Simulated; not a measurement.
# Ir4B4Ba2CuC2N2S2, PBE: a self-consistent calculation at fixed positions

Program: an electronic-structure code (development build), plane waves with its own PAW datasets. The cell is a stack of two films. It was generated, and needn't be a real material.

## Input

Lengths are in Å, energies in eV and positions fractional. Keys for the starting density, mixing and convergence are left out.

```yaml
crystal:
  lattice:
    - [3.869592, -0.044114, -0.052169]
    - [1.725136, 5.483818, -0.004467]
    - [-0.188112, 0.049553, 14.062019]
  atoms:
    - { symbol: Ir, position: [0.186051, 0.721644, 0.208382] }
    - { symbol: Ir, position: [0.296359, 0.492427, 0.496889] }
    - { symbol: Ir, position: [0.637952, 0.818581, 0.073389] }
    - { symbol: Ir, position: [0.763537, 0.606124, 0.352539] }
    - { symbol: B, position: [0.613848, 0.932263, 0.245978] }
    - { symbol: B, position: [0.678591, 0.720009, 0.534833] }
    - { symbol: B, position: [0.249618, 0.601745, 0.033445] }
    - { symbol: B, position: [0.354625, 0.37688, 0.31898] }
    - { symbol: Ba, position: [0.906983, 0.260696, 0.140959] }
    - { symbol: Ba, position: [0.029429, 0.051286, 0.423577] }
    - { symbol: Cu, position: [0.014079, 0.897821, 0.77382] }
    - { symbol: C, position: [0.187217, 0.395964, 0.67845] }
    - { symbol: C, position: [0.793712, 0.439934, 0.846925] }
    - { symbol: "N", position: [0.840003, 0.239764, 0.826999] }
    - { symbol: "N", position: [0.156427, 0.594253, 0.706763] }
    - { symbol: S, position: [0.315633, 0.073398, 0.658662] }
    - { symbol: S, position: [0.680998, 0.77057, 0.877936] }
kpoints:
  mp_grid: { grid: [5, 3, 2], shift: [0.5, 0.5, 0.0] }
magnetization:
  spin_polarized: false
scf:
  occupations: { method: fermi_dirac }
  lower_state_search: "off"
hamiltonian:
  pseudopotentials: { kind: paw }
  xc: pbe
basis:
  ecutwfc: 420
```

## Result

- Free energy: -69954.2845 eV per cell, -4114.9579 eV per atom (its zero depends on the PAW datasets)
- Energy extrapolated to zero smearing: -69954.1831 eV per cell
- Valence electrons: 149
- k-points at the start of the run: 16
- Spin: not polarised

Electrons near each atom are the smooth valence density's integral over a sphere (radii in Å: Ir 1.40, B 1.15, Ba 1.40, Cu 1.40, C 1.06, N 1.02, S 1.32). The spheres may overlap, only waves up to 11 Å⁻¹ are summed, and the values aren't ionic charges.

| Atom | Electrons |
|---|---|
| Ir 1 | 15.95 |
| Ir 2 | 15.77 |
| Ir 3 | 15.86 |
| Ir 4 | 15.89 |
| B 5 | 2.57 |
| B 6 | 2.31 |
| B 7 | 2.36 |
| B 8 | 2.45 |
| Ba 9 | 7.47 |
| Ba 10 | 7.47 |
| Cu 11 | 18.84 |
| C 12 | 4.63 |
| C 13 | 4.66 |
| N 14 | 5.36 |
| N 15 | 5.32 |
| S 16 | 5.40 |
| S 17 | 5.34 |

Long-wave Fourier components of the smooth valence density, as its integral over the cell times exp(-iG·r), in electrons:

| h k l | d, Å | Re | Im |
|---|---|---|---|
| 0 0 1 | 14.058 | -5.61 | -11.0 |
| 0 0 2 | 7.029 | -18.7 | 1.56 |
| 0 1 0 | 5.503 | -8.29 | 36.9 |
| 0 1 1 | 5.136 | 31.2 | 26.6 |
| 0 1 -1 | 5.113 | 7.59 | -4.16 |
| 0 0 3 | 4.686 | -19.2 | -30.2 |
| 0 1 2 | 4.347 | -11.2 | -17.1 |
| 0 1 -2 | 4.319 | -15.5 | -3.68 |
| 1 0 0 | 3.703 | 19.0 | -1.43 |
| 1 0 -1 | 3.606 | -6.56 | 3.69 |
| 1 1 0 | 3.591 | 6.56 | 8.13 |
| 0 1 3 | 3.579 | 5.53 | -12.5 |
| 1 0 1 | 3.557 | 4.63 | 31.2 |
| 0 1 -3 | 3.556 | -9.60 | 13.5 |

This state isn't known to be the ground state.
